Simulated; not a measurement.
# O2Ru, r2SCAN: a self-consistent calculation at fixed positions

Program: an electronic-structure code (development build), plane waves with its own PAW datasets. The cell is a known structure type with other elements put in, at an estimated volume. It was generated, and needn't be a real material.

## Input

Lengths are in Å, energies in eV and positions fractional. Keys for the starting density, mixing and convergence are left out.

```yaml
crystal:
  lattice:
    - [1.44306238, 2.49945358, 0.0]
    - [-1.44306238, 2.49945358, 0.0]
    - [0.0, 0.0, 4.33849852]
  atoms:
    - { symbol: O, position: [0.3333, 0.3334, 0.2] }
    - { symbol: O, position: [0.6667, 0.6666, 0.8] }
    - { symbol: Ru, position: [0.0, 0.0, 0.0] }
kpoints:
  mp_grid: { grid: [7, 7, 4], shift: [0.0, 0.0, 0.0] }
magnetization:
  spin_polarized: false
scf:
  occupations: { method: cold, width: 0.0657 }
  lower_state_search: "off"
hamiltonian:
  pseudopotentials: { kind: paw }
  xc: r2scan
basis:
  ecutwfc: 500
```

## Result

- Free energy: -7024.3229 eV per cell, -2341.4410 eV per atom (its zero depends on the PAW datasets)
- Energy extrapolated to zero smearing: -7024.3221 eV per cell
- Valence electrons: 28
- k-points at the start of the run: 60
- Spin: not polarised

Electrons near each atom are the smooth valence density's integral over a sphere (radii in Å: O 0.95, Ru 1.40). The spheres may overlap, only waves up to 11 Å⁻¹ are summed, and the values aren't ionic charges.

| Atom | Electrons |
|---|---|
| O 1 | 5.93 |
| O 2 | 5.93 |
| Ru 3 | 16.88 |

Long-wave Fourier components of the smooth valence density, as the integral over the cell of the density times exp(-iG·r), in electrons:

| h k l | d, Å | Re | Im |
|---|---|---|---|
| 0 0 1 | 4.338 | 15.3 | 0.00 |
| 0 1 0 | 2.499 | 4.07 | 0.00 |
| 1 1 0 | 2.499 | 4.07 | 0.00 |
| 1 0 0 | 2.499 | 4.07 | 0.00 |
| 0 0 2 | 2.169 | 1.23 | 0.00 |
| 0 1 1 | 2.166 | 0.04 | 0.00 |
| 0 1 -1 | 2.166 | 11.1 | 0.00 |
| 1 0 1 | 2.166 | 0.04 | 0.00 |
| 1 0 -1 | 2.166 | 11.1 | 0.00 |
| 1 1 1 | 2.166 | 11.1 | 0.00 |
| 1 1 -1 | 2.166 | 0.04 | 0.00 |
| 0 1 2 | 1.638 | 3.42 | 0.00 |
| 0 1 -2 | 1.638 | 7.92 | 0.00 |
| 1 0 2 | 1.638 | 3.42 | 0.00 |

This state isn't known to be the ground state.
